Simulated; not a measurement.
# Ga4Sr4Ca4, r2SCAN: a self-consistent calculation at fixed positions

Program: an electronic-structure code (development build), plane waves with its own PAW datasets. The cell is a known structure type with other elements put in, at an estimated volume, with no exact symmetry. It was generated, and needn't be a real material.

## Input

Lengths are in Å, energies in eV and positions fractional. Keys for the starting density, mixing and convergence are left out.

```yaml
crystal:
  lattice:
    - [8.19467492, 0.00555231, 0.00508144]
    - [0.00338531, 4.98982981, 0.00416547]
    - [0.0057476, 0.00772526, 9.25021503]
  atoms:
    - { symbol: Ga, position: [0.270256, 0.244733, 0.41868] }
    - { symbol: Ga, position: [0.214312, 0.737675, 0.908636] }
    - { symbol: Ga, position: [0.751861, 0.281645, 0.117712] }
    - { symbol: Ga, position: [0.743804, 0.797854, 0.602507] }
    - { symbol: Sr, position: [0.024076, 0.232859, 0.691441] }
    - { symbol: Sr, position: [0.469409, 0.782921, 0.176529] }
    - { symbol: Sr, position: [0.504182, 0.261373, 0.818506] }
    - { symbol: Sr, position: [0.965103, 0.751162, 0.340927] }
    - { symbol: Ca, position: [0.155413, 0.244341, 0.086668] }
    - { symbol: Ca, position: [0.375495, 0.794703, 0.576925] }
    - { symbol: Ca, position: [0.681088, 0.228066, 0.452028] }
    - { symbol: Ca, position: [0.875053, 0.732022, 0.908183] }
kpoints:
  mp_grid: { grid: [3, 4, 2], shift: [0.0, 0.5, 0.0] }
magnetization:
  spin_polarized: false
scf:
  occupations: { method: fermi_dirac, width: 0.1298 }
  lower_state_search: "off"
hamiltonian:
  pseudopotentials: { kind: paw }
  xc: r2scan
basis:
  ecutwfc: 500
```

## Result

- Free energy: -36671.4238 eV per cell, -3055.9520 eV per atom (its zero depends on the PAW datasets)
- Energy extrapolated to zero smearing: -36671.0584 eV per cell
- Valence electrons: 132
- k-points at the start of the run: 12
- Spin: not polarised

Electrons near each atom are the smooth valence density's integral over a sphere (radii in Å: Ga 1.40, Sr 1.40, Ca 1.40). The spheres may overlap, only waves up to 11 Å⁻¹ are summed, and the values aren't ionic charges.

| Atom | Electrons |
|---|---|
| Ga 1 | 11.94 |
| Ga 2 | 12.03 |
| Ga 3 | 11.86 |
| Ga 4 | 12.11 |
| Sr 5 | 8.05 |
| Sr 6 | 7.99 |
| Sr 7 | 8.00 |
| Sr 8 | 8.03 |
| Ca 9 | 8.42 |
| Ca 10 | 8.46 |
| Ca 11 | 8.52 |
| Ca 12 | 8.45 |

Long-wave Fourier components of the smooth valence density, as its integral over the cell times exp(-iG·r), in electrons:

| h k l | d, Å | Re | Im |
|---|---|---|---|
| 0 0 1 | 9.250 | -2.89 | 2.53 |
| 1 0 0 | 8.195 | 1.96 | 0.28 |
| 1 0 1 | 6.138 | 8.41 | -2.84 |
| 1 0 -1 | 6.130 | 7.21 | -5.79 |
| 0 1 0 | 4.990 | 5.01 | -0.61 |
| 0 0 2 | 4.625 | 14.9 | -2.43 |
| 0 1 1 | 4.395 | -22.7 | 3.71 |
| 0 1 -1 | 4.389 | 6.09 | 0.06 |
| 1 1 0 | 4.264 | -3.32 | 2.50 |
| 1 -1 0 | 4.259 | -2.11 | -2.64 |
| 2 0 0 | 4.097 | -24.7 | 2.32 |
| 1 0 2 | 4.030 | 18.6 | 2.87 |
| 1 0 -2 | 4.026 | -19.8 | -9.55 |
| 1 1 1 | 3.876 | 11.6 | -2.61 |

This state isn't known to be the ground state.
